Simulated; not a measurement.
# Sb4Bi2, r2SCAN: a self-consistent calculation at fixed positions

Program: an electronic-structure code (development build), plane waves with its own PAW datasets. The cell is a known structure type with other elements put in, at an estimated volume. It was generated, and needn't be a real material.

## Input

Lengths are in Å, energies in eV and positions fractional. Keys for the starting density, mixing and convergence are left out.

```yaml
crystal:
  lattice:
    - [5.611159, 0.0, 0.0]
    - [-2.80558, 4.859411, 0.0]
    - [0.0, 0.0, 6.701421]
  atoms:
    - { symbol: Sb, position: [0.0, 0.0, 0.0] }
    - { symbol: Sb, position: [0.0, 0.0, 0.5] }
    - { symbol: Sb, position: [0.3333, 0.6667, 0.75] }
    - { symbol: Sb, position: [0.6666, 0.3333, 0.25] }
    - { symbol: Bi, position: [0.3333, 0.6667, 0.25] }
    - { symbol: Bi, position: [0.6666, 0.3333, 0.75] }
kpoints:
  mp_grid: { grid: [4, 4, 3], shift: [0.0, 0.0, 0.5] }
magnetization:
  spin_polarized: false
scf:
  occupations: { method: fermi_dirac, width: 0.0845 }
  lower_state_search: "off"
hamiltonian:
  pseudopotentials: { kind: paw }
  xc: r2scan
basis:
  ecutwfc: 500
```

## Result

- Free energy: -50816.8171 eV per cell, -8469.4695 eV per atom (its zero depends on the PAW datasets)
- Energy extrapolated to zero smearing: -50816.7953 eV per cell
- Valence electrons: 90
- k-points at the start of the run: 14
- Spin: not polarised

Electrons near each atom are the smooth valence density's integral over a sphere (radii in Å: Sb 1.40, Bi 1.40). The spheres may overlap, only waves up to 11 Å⁻¹ are summed, and the values aren't ionic charges.

| Atom | Electrons |
|---|---|
| Sb 1 | 12.89 |
| Sb 2 | 12.89 |
| Sb 3 | 12.92 |
| Sb 4 | 12.92 |
| Bi 5 | 12.70 |
| Bi 6 | 12.70 |

Long-wave Fourier components of the smooth valence density, as its integral over the cell times exp(-iG·r), in electrons:

| h k l | d, Å | Re | Im |
|---|---|---|---|
| 0 1 0 | 4.859 | 0.54 | 0.00 |
| 1 0 0 | 4.859 | 0.52 | -0.01 |
| 1 -1 0 | 4.859 | 0.52 | -0.01 |
| 0 1 1 | 3.934 | -1.22 | 0.00 |
| 0 1 -1 | 3.934 | 1.22 | 0.00 |
| 1 0 1 | 3.934 | 1.22 | 0.00 |
| 1 0 -1 | 3.934 | -1.22 | 0.00 |
| 1 -1 1 | 3.934 | -1.22 | 0.00 |
| 1 -1 -1 | 3.934 | 1.22 | 0.00 |
| 0 0 2 | 3.351 | -17.5 | 0.00 |
| 1 1 0 | 2.806 | 47.8 | 0.01 |
| 1 -2 0 | 2.806 | 47.8 | 0.01 |
| 2 -1 0 | 2.806 | 47.8 | 0.02 |
| 0 1 2 | 2.759 | 31.7 | 0.00 |

This state isn't known to be the ground state.
